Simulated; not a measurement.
# COI4, PBE: a self-consistent calculation at fixed positions

Program: an electronic-structure code (development build), plane waves with its own PAW datasets. The system is an isolated atom, molecule or cluster in a periodic box.

## Input

Lengths are in Å, energies in eV and positions fractional. Keys for the starting density, mixing and convergence are left out.

```yaml
crystal:
  lattice:
    - [11.624258, 0.0, 0.0]
    - [0.0, 11.233979, 0.0]
    - [0.0, 0.0, 10.954131]
  atoms:
    - { symbol: C, position: [0.495619692, 0.515049011, 0.525779614], spin: 0.1667 }
    - { symbol: O, position: [0.497638311, 0.399365028, 0.454341301], spin: 0.1667 }
    - { symbol: I, position: [0.354095129, 0.520111476, 0.646937064], spin: 0.1667 }
    - { symbol: I, position: [0.645904871, 0.526711815, 0.611160494], spin: 0.1667 }
    - { symbol: I, position: [0.470516333, 0.653681526, 0.390431952], spin: 0.1667 }
    - { symbol: I, position: [0.364046073, 0.346318474, 0.353062936], spin: 0.1667 }
kpoints:
  mp_grid: { grid: [1, 1, 1], shift: [0.0, 0.0, 0.0] }
magnetization:
  spin_polarized: true
scf:
  occupations: { method: gaussian, width: 0.0529 }
hamiltonian:
  pseudopotentials: { kind: paw }
  xc: pbe
basis:
  ecutwfc: 420
total_charge: 1
```

## Result

- Free energy: -30859.8895 eV per cell, -5143.3149 eV per atom (its zero depends on the PAW datasets)
- Energy extrapolated to zero smearing: -30859.8887 eV per cell
- Valence electrons: 77
- k-points at the start of the run: 1
- Spin: collinear
- Total spin moment of the cell: about 1.0 μB

Electrons near each atom are the smooth valence density's integral over a sphere (radii in Å: C 1.06, O 0.95, I 1.40). The spheres may overlap, only waves up to 11 Å⁻¹ are summed, and the values aren't ionic charges. The spin moments are the program's own, from other spheres that don't overlap.

| Atom | Electrons | Spin moment, μB |
|---|---|---|
| C 1 | 4.03 | -0.01 |
| O 2 | 5.66 | 0.04 |
| I 3 | 15.06 | 0.07 |
| I 4 | 15.16 | 0.04 |
| I 5 | 15.02 | 0.10 |
| I 6 | 15.00 | 0.05 |

Long-wave Fourier components of the smooth valence density, as its integral over the cell times exp(-iG·r), in electrons:

| h k l | d, Å | Re | Im |
|---|---|---|---|
| 1 0 0 | 11.624 | -55.8 | -15.2 |
| 0 1 0 | 11.234 | -58.5 | 1.61 |
| 0 0 1 | 10.954 | -53.4 | -0.91 |
| 1 1 0 | 8.078 | 33.7 | 4.70 |
| 1 -1 0 | 8.078 | 49.0 | 12.3 |
| 1 0 1 | 7.972 | 30.7 | 12.6 |
| 1 0 -1 | 7.972 | 48.8 | 2.32 |
| 0 1 1 | 7.843 | 34.6 | -10.9 |
| 0 1 -1 | 7.843 | 47.0 | 6.14 |
| 1 1 1 | 6.501 | -19.4 | 8.20 |
| 1 1 -1 | 6.501 | -31.1 | -8.19 |
| 1 -1 1 | 6.501 | -31.6 | -10.1 |
| 1 -1 -1 | 6.501 | -36.6 | -3.54 |
| 2 0 0 | 5.812 | 13.0 | 19.7 |

This state isn't known to be the ground state.
